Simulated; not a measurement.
# Sb2Pd2, LDA: a self-consistent calculation at fixed positions

Program: an electronic-structure code (development build), plane waves with its own PAW datasets. The cell is strained, with displaced atoms. It was generated, and needn't be a real material.

## Input

Lengths are in Å, energies in eV and positions fractional. Keys for the starting density, mixing and convergence are left out.

```yaml
crystal:
  lattice:
    - [1.978527, 3.463566, 0.091669]
    - [-1.783303, 3.350854, 0.123738]
    - [-0.043818, 0.169925, 5.433027]
  atoms:
    - { symbol: Sb, position: [0.326269, 0.319344, 0.222149] }
    - { symbol: Sb, position: [0.611671, 0.700192, 0.755933] }
    - { symbol: Pd, position: [0.010764, 0.983045, 0.014343], spin: 1, spin_axis: [1.0, 0.0, 0.0] }
    - { symbol: Pd, position: [0.982813, 0.977512, 0.49919], spin: 1, spin_axis: [1.0, 0.0, 0.0] }
kpoints:
  mp_grid: { grid: [5, 6, 4], shift: [0.0, 0.0, 0.5] }
magnetization:
  noncollinear: true
  spin_orbit: false
  spin_spiral: { q: [0.475, 0.167, -0.29] }
scf:
  occupations: { method: fermi_dirac, width: 0.0196 }
hamiltonian:
  pseudopotentials: { kind: paw }
  xc: lda
basis:
  ecutwfc: 420
```

## Result

- Free energy: -26361.5177 eV per cell, -6590.3794 eV per atom (its zero depends on the PAW datasets)
- Energy extrapolated to zero smearing: -26361.5170 eV per cell
- Valence electrons: 66
- k-points at the start of the run: 60
- Spin: spinor wavefunctions, with every site's spin moment under 0.01 μB

Electrons near each atom are the smooth valence density's integral over a sphere (radii in Å: Sb 1.40, Pd 1.40). The spheres may overlap, only waves up to 11 Å⁻¹ are summed, and the values aren't ionic charges.

| Atom | Electrons |
|---|---|
| Sb 1 | 13.52 |
| Sb 2 | 13.43 |
| Pd 3 | 18.00 |
| Pd 4 | 17.70 |

Long-wave Fourier components of the smooth valence density, as its integral over the cell times exp(-iG·r), in electrons:

| h k l | d, Å | Re | Im |
|---|---|---|---|
| 0 0 1 | 5.424 | 2.54 | -1.30 |
| 1 1 0 | 3.398 | 15.4 | 2.34 |
| 1 0 0 | 3.373 | 13.4 | -1.85 |
| 0 1 0 | 3.208 | 17.5 | 3.48 |
| 1 1 1 | 2.966 | 14.3 | -0.66 |
| 1 0 1 | 2.883 | -14.0 | -6.83 |
| 1 0 -1 | 2.847 | 12.0 | 0.59 |
| 0 1 1 | 2.819 | -16.1 | -1.55 |
| 1 1 -1 | 2.800 | -15.0 | -2.24 |
| 0 0 2 | 2.712 | 5.53 | -4.02 |
| 0 1 -1 | 2.707 | 14.1 | -1.22 |
| 1 1 2 | 2.189 | 24.8 | 3.30 |
| 1 0 2 | 2.128 | 21.1 | 0.77 |
| 0 1 2 | 2.120 | 17.9 | 0.79 |

This state isn't known to be the ground state.
